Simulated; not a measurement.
# O8Mn2Bi2, PBE: a self-consistent calculation at fixed positions

Program: an electronic-structure code (development build), plane waves with its own PAW datasets. The cell is a known structure type with other elements put in, at an estimated volume. It was generated, and needn't be a real material.

## Input

Lengths are in Å, energies in eV and positions fractional. Keys for the starting density, mixing and convergence are left out.

```yaml
crystal:
  lattice:
    - [3.778512, 0.0, 0.0]
    - [1.88925649, -7.33950628, 0.0]
    - [0.0, 0.0, -5.4468056]
  atoms:
    - { symbol: O, position: [0.188, 0.624, 0.515] }
    - { symbol: O, position: [0.812, 0.376, 0.015] }
    - { symbol: O, position: [0.812, 0.376, 0.485] }
    - { symbol: O, position: [0.188, 0.624, 0.985] }
    - { symbol: Mn, position: [0.0839, 0.8322, 0.75], spin: 4.5 }
    - { symbol: Mn, position: [0.9161, 0.1678, 0.25], spin: 4.5 }
    - { symbol: Bi, position: [0.312, 0.376, 0.75] }
    - { symbol: Bi, position: [0.688, 0.624, 0.25] }
    - { symbol: O, position: [0.591, 0.818, 0.75] }
    - { symbol: O, position: [0.409, 0.182, 0.25] }
    - { symbol: O, position: [0.0, 0.0, 0.0] }
    - { symbol: O, position: [0.0, 0.0, 0.5] }
kpoints:
  mp_grid: { grid: [5, 3, 4], shift: [0.0, 0.5, 0.5] }
magnetization:
  spin_polarized: true
scf:
  occupations: { method: gaussian, width: 0.017 }
hamiltonian:
  pseudopotentials: { kind: paw }
  xc: pbe
basis:
  ecutwfc: 420
```

## Result

- Free energy: -37125.1044 eV per cell, -3093.7587 eV per atom (its zero depends on the PAW datasets)
- Energy extrapolated to zero smearing: -37125.1043 eV per cell
- Valence electrons: 108
- k-points at the start of the run: 30 (the crystal's symmetry wasn't imposed)
- Spin: collinear
- Total spin moment of the cell: about 0.0 μB

Electrons near each atom are the smooth valence density's integral over a sphere (radii in Å: O 0.95, Mn 1.40, Bi 1.40). The spheres may overlap, only waves up to 11 Å⁻¹ are summed, and the values aren't ionic charges. The spin moments are the program's own, from other spheres that don't overlap.

| Atom | Electrons | Spin moment, μB |
|---|---|---|
| O 1 | 5.67 | 0.03 |
| O 2 | 5.67 | -0.03 |
| O 3 | 5.67 | -0.03 |
| O 4 | 5.67 | 0.03 |
| Mn 5 | 15.75 | -1.49 |
| Mn 6 | 15.75 | 1.49 |
| Bi 7 | 12.69 | -0.01 |
| Bi 8 | 12.69 | 0.01 |
| O 9 | 5.57 | 0.18 |
| O 10 | 5.57 | -0.18 |
| O 11 | 5.61 | 0.00 |
| O 12 | 5.61 | 0.00 |

Long-wave Fourier components of the smooth valence density, as its integral over the cell times exp(-iG·r), in electrons:

| h k l | d, Å | Re | Im |
|---|---|---|---|
| 0 1 0 | 7.340 | -5.01 | 0.00 |
| 0 1 1 | 4.374 | -17.1 | 0.00 |
| 0 1 -1 | 4.374 | 17.1 | 0.00 |
| 0 2 0 | 3.670 | -7.75 | 0.00 |
| 1 1 0 | 3.659 | 21.5 | 0.00 |
| 1 0 0 | 3.659 | 21.5 | 0.00 |
| 0 2 1 | 3.043 | -38.5 | 0.00 |
| 0 2 -1 | 3.043 | 38.5 | 0.00 |
| 1 1 1 | 3.037 | -21.7 | 0.00 |
| 1 1 -1 | 3.037 | 21.7 | 0.00 |
| 1 0 1 | 3.037 | 21.7 | 0.00 |
| 1 0 -1 | 3.037 | -21.7 | 0.00 |
| 1 2 0 | 2.991 | 7.83 | 0.00 |
| 1 -1 0 | 2.991 | 7.83 | 0.00 |

This state isn't known to be the ground state.
